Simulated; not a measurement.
# Yb2P2, r2SCAN +U: a self-consistent calculation at fixed positions

Program: an electronic-structure code (development build), plane waves with its own PAW datasets. The cell is a known structure type with other elements put in, at an estimated volume. It was generated, and needn't be a real material.

## Input

Lengths are in Å, energies in eV and positions fractional. Keys for the starting density, mixing and convergence are left out.

```yaml
crystal:
  lattice:
    - [5.57266338, 2.78633169, 2.78633169]
    - [2.78633169, 5.57266338, 2.78633169]
    - [2.78633169, 2.78633169, 5.57266338]
  atoms:
    - { symbol: Yb, position: [0.0, 0.0, 0.0], spin: 1.0 }
    - { symbol: Yb, position: [0.5, 0.5, 0.5], spin: 1.0 }
    - { symbol: P, position: [0.25, 0.25, 0.25] }
    - { symbol: P, position: [0.75, 0.75, 0.75] }
kpoints:
  mp_grid: { grid: [5, 5, 5], shift: [0.5, 0.5, 0.5] }
magnetization:
  spin_polarized: true
scf:
  occupations: { method: fermi_dirac }
hamiltonian:
  pseudopotentials: { kind: paw }
  xc: r2scan
  hubbard:
    projectors: all-electron-ortho-atomic
    sites: [{ species: Yb, l: f, u_eff: 6.84 }]
basis:
  ecutwfc: 500
```

## Result

- Free energy: -29134.7941 eV per cell, -7283.6985 eV per atom (its zero depends on the PAW datasets)
- Energy extrapolated to zero smearing: -29134.7862 eV per cell
- Valence electrons: 58
- k-points at the start of the run: 63 (the crystal's symmetry wasn't imposed)
- Spin: collinear
- Total spin moment of the cell: about 2.0 μB

Electrons near each atom are the smooth valence density's integral over a sphere (radii in Å: Yb 1.40, P 1.39). The spheres may overlap, only waves up to 11 Å⁻¹ are summed, and the values aren't ionic charges. The spin moments are the program's own, from other spheres that don't overlap.

| Atom | Electrons | Spin moment, μB |
|---|---|---|
| Yb 1 | 21.86 | 1.00 |
| Yb 2 | 21.86 | 1.00 |
| P 3 | 4.72 | -0.01 |
| P 4 | 4.72 | -0.01 |

Long-wave Fourier components of the smooth valence density, as its integral over the cell times exp(-iG·r), in electrons:

| h k l | d, Å | Re | Im |
|---|---|---|---|
| 0 1 1 | 3.217 | 29.4 | 0.00 |
| 1 1 0 | 3.217 | 29.4 | 0.00 |
| 2 2 2 | 3.217 | 29.4 | 0.00 |
| 1 0 1 | 3.217 | 29.4 | 0.00 |
| 1 2 1 | 2.786 | 34.0 | 0.00 |
| 2 1 1 | 2.786 | 34.0 | 0.00 |
| 1 1 2 | 2.786 | 34.0 | 0.00 |
| 1 0 -1 | 1.970 | 23.5 | 0.00 |
| 2 3 3 | 1.970 | 23.5 | 0.00 |
| 3 2 3 | 1.970 | 23.5 | 0.00 |
| 3 3 2 | 1.970 | 23.5 | 0.00 |
| 0 1 -1 | 1.970 | 23.5 | 0.00 |
| 1 -1 0 | 1.970 | 23.5 | 0.00 |
| 2 3 1 | 1.680 | 19.2 | 0.00 |

This state isn't known to be the ground state.
